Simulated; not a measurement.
# Se4Li2Nb2Be4S4, a composed functional: a self-consistent calculation at fixed positions

Program: an electronic-structure code (development build), plane waves with its own PAW datasets. The cell is a stack of two films. It was generated, and needn't be a real material.

## Input

Lengths are in Å, energies in eV and positions fractional. Keys for the starting density, mixing and convergence are left out.

```yaml
crystal:
  lattice:
    - [3.446117, -0.021379, -0.016409]
    - [1.741572, -3.052709, -0.031017]
    - [-0.120634, 0.193652, 25.310808]
  atoms:
    - { symbol: Se, position: [0.003457, 0.770858, 0.438345] }
    - { symbol: Se, position: [0.300711, 0.159689, 0.170304] }
    - { symbol: Se, position: [0.988428, 0.77883, 0.043533] }
    - { symbol: Se, position: [0.345711, 0.065058, 0.300307] }
    - { symbol: Li, position: [0.634289, 0.448152, 0.373485] }
    - { symbol: Li, position: [0.664954, 0.484535, 0.099469] }
    - { symbol: Nb, position: [0.664462, 0.474598, 0.498191] }
    - { symbol: Nb, position: [0.570817, 0.454906, 0.237203] }
    - { symbol: Be, position: [0.582504, 0.302163, 0.590262] }
    - { symbol: Be, position: [0.889909, 0.65508, 0.70204] }
    - { symbol: Be, position: [0.232435, 0.944216, 0.80796] }
    - { symbol: Be, position: [0.582783, 0.302342, 0.914371] }
    - { symbol: S, position: [0.90746, 0.634518, 0.620959] }
    - { symbol: S, position: [0.293873, 0.961313, 0.722945] }
    - { symbol: S, position: [0.616948, 0.29459, 0.834581] }
    - { symbol: S, position: [0.951468, 0.600272, 0.949094] }
kpoints:
  mp_grid: { grid: [6, 6, 1], shift: [0.5, 0.5, 0.5] }
magnetization:
  spin_polarized: false
scf:
  occupations: { method: gaussian, width: 0.1641 }
  lower_state_search: "off"
hamiltonian:
  pseudopotentials: { kind: paw }
  xc:
    exchange: { pbe: { weight: 1.0, kappa: 1.059, mu: 0.2683 } }
    correlation: pbesol
basis:
  ecutwfc: 420
```

## Result

- Free energy: -35675.9273 eV per cell, -2229.7455 eV per atom (its zero depends on the PAW datasets)
- Energy extrapolated to zero smearing: -35675.8917 eV per cell
- Valence electrons: 128
- k-points at the start of the run: 18
- Spin: not polarised

Electrons near each atom are the smooth valence density's integral over a sphere (radii in Å: Se 1.40, Li 1.40, Nb 1.40, Be 1.31, S 1.32). The spheres may overlap, only waves up to 11 Å⁻¹ are summed, and the values aren't ionic charges.

| Atom | Electrons |
|---|---|
| Se 1 | 15.39 |
| Se 2 | 15.26 |
| Se 3 | 14.91 |
| Se 4 | 15.33 |
| Li 5 | 2.81 |
| Li 6 | 3.04 |
| Nb 7 | 11.37 |
| Nb 8 | 11.49 |
| Be 9 | 2.13 |
| Be 10 | 2.64 |
| Be 11 | 2.34 |
| Be 12 | 2.27 |
| S 13 | 5.56 |
| S 14 | 5.65 |
| S 15 | 5.64 |
| S 16 | 5.42 |

Long-wave Fourier components of the smooth valence density, as its integral over the cell times exp(-iG·r), in electrons:

| h k l | d, Å | Re | Im |
|---|---|---|---|
| 0 0 1 | 25.308 | -4.73 | -33.5 |
| 0 0 2 | 12.654 | 0.00 | -1.82 |
| 0 0 3 | 8.436 | -8.08 | -3.01 |
| 0 0 4 | 6.327 | 18.8 | 6.43 |
| 0 0 5 | 5.062 | -2.62 | -21.9 |
| 0 0 6 | 4.218 | 5.19 | 6.55 |
| 0 0 7 | 3.615 | 7.36 | -24.2 |
| 0 0 8 | 3.163 | -21.0 | -9.00 |
| 0 1 0 | 3.042 | 0.19 | 5.35 |
| 0 1 -1 | 3.025 | 12.9 | 3.65 |
| 0 1 1 | 3.014 | -3.16 | -9.88 |
| 1 1 0 | 3.014 | -5.62 | 5.04 |
| 1 1 -1 | 2.998 | -2.83 | -1.54 |
| 1 1 1 | 2.987 | -8.67 | 14.7 |

This state isn't known to be the ground state.
